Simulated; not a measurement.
# Yb2Ni2Al4, PBE: a self-consistent calculation at fixed positions

Program: an electronic-structure code (development build), plane waves with its own PAW datasets. The cell matches entry 8104529 of the Crystallography Open Database, at 1.021 times its volume per atom.

## Input

Lengths are in Å, energies in eV and positions fractional. Keys for the starting density, mixing and convergence are left out.

```yaml
crystal:
  lattice:
    - [2.03442527, 4.97956327, 0.0]
    - [2.03442527, -4.97956327, 0.0]
    - [0.0, 0.0, -6.87239149]
  atoms:
    - { symbol: Yb, position: [0.4359, 0.5641, 0.75] }
    - { symbol: Yb, position: [0.5641, 0.4359, 0.25] }
    - { symbol: Ni, position: [0.7144, 0.2856, 0.75] }
    - { symbol: Ni, position: [0.2856, 0.7144, 0.25] }
    - { symbol: Al, position: [0.151, 0.849, 0.946] }
    - { symbol: Al, position: [0.849, 0.151, 0.446] }
    - { symbol: Al, position: [0.849, 0.151, 0.054] }
    - { symbol: Al, position: [0.151, 0.849, 0.554] }
kpoints:
  mp_grid: { grid: [5, 5, 3], shift: [0.0, 0.0, 0.5] }
magnetization:
  spin_polarized: true
scf:
  occupations: { method: cold, width: 0.0346 }
hamiltonian:
  pseudopotentials: { kind: paw }
  xc: pbe
basis:
  ecutwfc: 420
```

## Result

- Free energy: -41423.7480 eV per cell, -5177.9685 eV per atom (its zero depends on the PAW datasets)
- Energy extrapolated to zero smearing: -41423.7480 eV per cell
- Valence electrons: 96
- k-points at the start of the run: 18
- Spin: collinear
- Total spin moment of the cell: about 0.3 μB

Electrons near each atom are the smooth valence density's integral over a sphere (radii in Å: Yb 1.40, Ni 1.38, Al 1.40). The spheres may overlap, only waves up to 11 Å⁻¹ are summed, and the values aren't ionic charges. The spin moments are the program's own, from other spheres that don't overlap.

| Atom | Electrons | Spin moment, μB |
|---|---|---|
| Yb 1 | 22.14 | 0.10 |
| Yb 2 | 22.14 | 0.10 |
| Ni 3 | 17.87 | 0.02 |
| Ni 4 | 17.87 | 0.02 |
| Al 5 | 2.24 | 0.01 |
| Al 6 | 2.24 | 0.01 |
| Al 7 | 2.24 | 0.01 |
| Al 8 | 2.24 | 0.01 |

Long-wave Fourier components of the smooth valence density, as its integral over the cell times exp(-iG·r), in electrons:

| h k l | d, Å | Re | Im |
|---|---|---|---|
| 1 -1 0 | 4.980 | -3.08 | 0.00 |
| 1 -1 1 | 4.032 | -12.6 | 0.00 |
| 1 -1 -1 | 4.032 | 12.6 | 0.00 |
| 0 1 0 | 3.767 | -38.1 | 0.00 |
| 1 0 0 | 3.767 | -38.1 | 0.00 |
| 0 0 2 | 3.436 | -61.8 | 0.00 |
| 0 1 1 | 3.303 | 13.4 | 0.00 |
| 0 1 -1 | 3.303 | -13.4 | 0.00 |
| 1 0 1 | 3.303 | -13.4 | 0.00 |
| 1 0 -1 | 3.303 | 13.4 | 0.00 |
| 1 -1 2 | 2.828 | 1.54 | 0.00 |
| 1 -1 -2 | 2.828 | 1.54 | 0.00 |
| 1 -2 0 | 2.572 | 4.30 | 0.00 |
| 2 -1 0 | 2.572 | 4.30 | 0.00 |

This state isn't known to be the ground state.
